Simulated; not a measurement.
# CaOTi4, r2SCAN +U: a self-consistent calculation at fixed positions

Program: an electronic-structure code (development build), plane waves with its own PAW datasets. The cell is a stack of two films. It was generated, and needn't be a real material.

## Input

Lengths are in Å, energies in eV and positions fractional. Keys for the starting density, mixing and convergence are left out.

```yaml
crystal:
  lattice:
    - [3.304807, -0.044202, -0.002798]
    - [1.614123, 2.811774, 0.040016]
    - [-0.009998, 0.170888, 11.932624]
  atoms:
    - { symbol: Ca, position: [0.049563, 0.390686, 0.085381] }
    - { symbol: O, position: [0.402966, 0.576951, 0.238751] }
    - { symbol: Ti, position: [0.161413, 0.991521, 0.39942], spin: 1.0 }
    - { symbol: Ti, position: [0.412883, 0.291769, 0.569972], spin: -1.0 }
    - { symbol: Ti, position: [0.839754, 0.680228, 0.735946], spin: 1.0 }
    - { symbol: Ti, position: [0.093956, 0.973313, 0.898494], spin: -1.0 }
kpoints:
  mp_grid: { grid: [6, 6, 2], shift: [0.0, 0.0, 0.5] }
magnetization:
  spin_polarized: true
scf:
  occupations: { method: fermi_dirac }
hamiltonian:
  pseudopotentials: { kind: paw }
  xc: r2scan
  hubbard:
    projectors: all-electron-ortho-atomic
    sites: [{ species: Ti, l: d, u_eff: 4.07 }]
basis:
  ecutwfc: 500
```

## Result

- Free energy: -12394.0355 eV per cell, -2065.6726 eV per atom (its zero depends on the PAW datasets)
- Energy extrapolated to zero smearing: -12394.0148 eV per cell
- Valence electrons: 64
- k-points at the start of the run: 36
- Spin: collinear
- Total spin moment of the cell: about -0.4 μB

Electrons near each atom are the smooth valence density's integral over a sphere (radii in Å: Ca 1.40, O 0.95, Ti 1.40). The spheres may overlap, only waves up to 11 Å⁻¹ are summed, and the values aren't ionic charges. The spin moments are the program's own, from other spheres that don't overlap.

| Atom | Electrons | Spin moment, μB |
|---|---|---|
| Ca 1 | 8.61 | -0.04 |
| O 2 | 5.54 | -0.03 |
| Ti 3 | 10.60 | 1.33 |
| Ti 4 | 10.99 | -1.65 |
| Ti 5 | 11.02 | 1.67 |
| Ti 6 | 10.97 | -1.69 |

Long-wave Fourier components of the smooth valence density, as its integral over the cell times exp(-iG·r), in electrons:

| h k l | d, Å | Re | Im |
|---|---|---|---|
| 0 0 1 | 11.929 | -2.89 | 5.68 |
| 0 0 2 | 5.964 | 0.79 | 1.82 |
| 0 0 3 | 3.976 | -1.56 | -1.50 |
| 0 0 4 | 2.982 | -4.79 | 0.41 |
| 1 0 0 | 2.888 | 8.88 | -11.8 |
| 0 1 0 | 2.832 | 1.06 | -0.25 |
| 1 1 0 | 2.821 | 0.73 | -2.31 |
| 1 0 -1 | 2.817 | 19.7 | -0.67 |
| 1 0 1 | 2.797 | 2.03 | 6.24 |
| 0 1 1 | 2.774 | -5.41 | 5.63 |
| 1 1 1 | 2.754 | -5.31 | -13.4 |
| 0 1 -1 | 2.738 | 1.55 | 1.06 |
| 1 1 -1 | 2.737 | 6.07 | 2.46 |
| 1 0 -2 | 2.615 | -4.25 | -17.2 |

A later search on this cell and these settings reached a state 10 meV per atom lower, so the state above isn't the ground state.
